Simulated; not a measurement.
# In2Ru2, PBE: a self-consistent calculation at fixed positions

Program: an electronic-structure code (development build), plane waves with its own PAW datasets. The cell is a known structure type with other elements put in, at an estimated volume. It was generated, and needn't be a real material.

## Input

Lengths are in Å, energies in eV and positions fractional. Keys for the starting density, mixing and convergence are left out.

```yaml
crystal:
  lattice:
    - [0.0, 2.72527006, 2.72527006]
    - [2.72527006, 0.0, 2.72527006]
    - [5.45054013, 5.45054013, 0.0]
  atoms:
    - { symbol: In, position: [0.0, 0.0, 0.0] }
    - { symbol: In, position: [0.0, 0.0, 0.5] }
    - { symbol: Ru, position: [0.5, 0.5, 0.25], spin: 2, spin_axis: [0.0, 0.70711, 0.70711] }
    - { symbol: Ru, position: [0.5, 0.5, 0.75], spin: 2, spin_axis: [0.0, 0.70711, 0.70711] }
kpoints:
  mp_grid: { grid: [6, 6, 3], shift: [0.0, 0.0, 0.0] }
magnetization:
  noncollinear: true
  spin_orbit: false
scf:
  occupations: { method: fermi_dirac }
hamiltonian:
  pseudopotentials: { kind: paw }
  xc: pbe
basis:
  ecutwfc: 420
```

## Result

- Free energy: -22950.3507 eV per cell, -5737.5877 eV per atom (its zero depends on the PAW datasets)
- Energy extrapolated to zero smearing: -22950.2600 eV per cell
- Valence electrons: 58
- k-points at the start of the run: 108 (the crystal's symmetry wasn't imposed)
- Spin: spinor wavefunctions
- Total spin moment of the cell: about (0.0, 0.9, 0.9) μB

Electrons near each atom are the smooth valence density's integral over a sphere (radii in Å: In 1.40, Ru 1.40). The spheres may overlap, only waves up to 11 Å⁻¹ are summed, and the values aren't ionic charges. The spin moments are the program's own, under a smooth weight round each atom that overlaps its neighbours', so an atom can show some of a neighbour's spin and they needn't add up to the total.

| Atom | Electrons | Spin moment (x, y, z), μB |
|---|---|---|
| In 1 | 11.64 | 0.00, 0.00, 0.00 |
| In 2 | 11.64 | 0.00, 0.00, 0.00 |
| Ru 3 | 14.98 | 0.00, 0.39, 0.39 |
| Ru 4 | 14.98 | 0.00, 0.39, 0.39 |

Long-wave Fourier components of the smooth valence density, as its integral over the cell times exp(-iG·r), in electrons:

| h k l | d, Å | Re | Im |
|---|---|---|---|
| 0 0 2 | 3.147 | -4.46 | 0.00 |
| 1 1 2 | 3.147 | -4.46 | 0.00 |
| 0 1 0 | 3.147 | -4.46 | 0.00 |
| 1 0 0 | 3.147 | -4.46 | 0.00 |
| 1 0 2 | 2.725 | 31.2 | 0.00 |
| 0 1 2 | 2.725 | 31.2 | 0.00 |
| 1 1 0 | 2.725 | 31.2 | 0.00 |
| 1 1 4 | 1.927 | 19.9 | 0.00 |
| 0 1 -2 | 1.927 | 19.9 | 0.00 |
| 1 0 -2 | 1.927 | 19.9 | 0.00 |
| 1 2 2 | 1.927 | 19.9 | 0.00 |
| 1 -1 0 | 1.927 | 19.9 | 0.00 |
| 2 1 2 | 1.927 | 19.9 | 0.00 |
| 0 1 4 | 1.643 | -1.08 | 0.00 |

This state isn't known to be the ground state.
